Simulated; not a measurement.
# Sn2O2, PBE0: a self-consistent calculation at fixed positions

Program: an electronic-structure code (development build), plane waves with its own PAW datasets. The cell is a known structure type with other elements put in, at an estimated volume. It was generated, and needn't be a real material.

## Input

Lengths are in Å, energies in eV and positions fractional. Keys for the starting density, mixing and convergence are left out.

```yaml
crystal:
  lattice:
    - [1.742526, 3.018139, 0.0]
    - [-1.742526, 3.018139, 0.0]
    - [0.0, 0.0, 5.65635]
  atoms:
    - { symbol: Sn, position: [0.33333, 0.33334, 0.0] }
    - { symbol: Sn, position: [0.66666, 0.66667, 0.5] }
    - { symbol: O, position: [0.33333, 0.33334, 0.3779] }
    - { symbol: O, position: [0.66666, 0.66667, 0.8779] }
kpoints:
  mp_grid: { grid: [4, 4, 2], shift: [0, 0, 0] }
magnetization:
  spin_polarized: false
scf:
  occupations: { method: fermi_dirac }
hamiltonian:
  pseudopotentials: { kind: paw }
  xc: pbe0
basis:
  ecutwfc: 420
```

## Result

The hybrid ran on the mesh above. Its free energy and density were then corrected to a 6×6×3 mesh, by adding the change that a PBE run showed between the two meshes.

- Free energy: -13185.2255 eV per cell, -3296.3064 eV per atom (its zero depends on the PAW datasets)
- Valence electrons: 40
- k-points at the start of the run: 8
- Spin: not polarised

Electrons near each atom are the smooth valence density's integral over a sphere (radii in Å: Sn 1.40, O 0.95). The spheres may overlap, only waves up to 11 Å⁻¹ are summed, and the values aren't ionic charges.

| Atom | Electrons |
|---|---|
| Sn 1 | 12.47 |
| Sn 2 | 12.47 |
| O 3 | 5.78 |
| O 4 | 5.78 |

Long-wave Fourier components of the smooth valence density, as its integral over the cell times exp(-iG·r), in electrons:

| h k l | d, Å | Re | Im |
|---|---|---|---|
| 0 1 0 | 3.018 | -12.6 | 0.00 |
| 1 0 0 | 3.018 | -12.6 | 0.00 |
| 1 1 0 | 3.018 | -12.6 | 0.00 |
| 0 0 2 | 2.828 | 15.8 | 8.59 |
| 0 1 1 | 2.663 | -4.98 | -7.52 |
| 0 1 -1 | 2.663 | 4.98 | -7.52 |
| 1 0 1 | 2.663 | -4.98 | -7.52 |
| 1 0 -1 | 2.663 | 4.98 | -7.52 |
| 1 1 1 | 2.663 | 4.98 | 7.52 |
| 1 1 -1 | 2.663 | -4.98 | 7.52 |
| 0 1 2 | 2.064 | -5.63 | -3.17 |
| 0 1 -2 | 2.064 | -5.63 | 3.17 |
| 1 0 2 | 2.064 | -5.63 | -3.17 |
| 1 0 -2 | 2.064 | -5.63 | 3.17 |

This state isn't known to be the ground state.
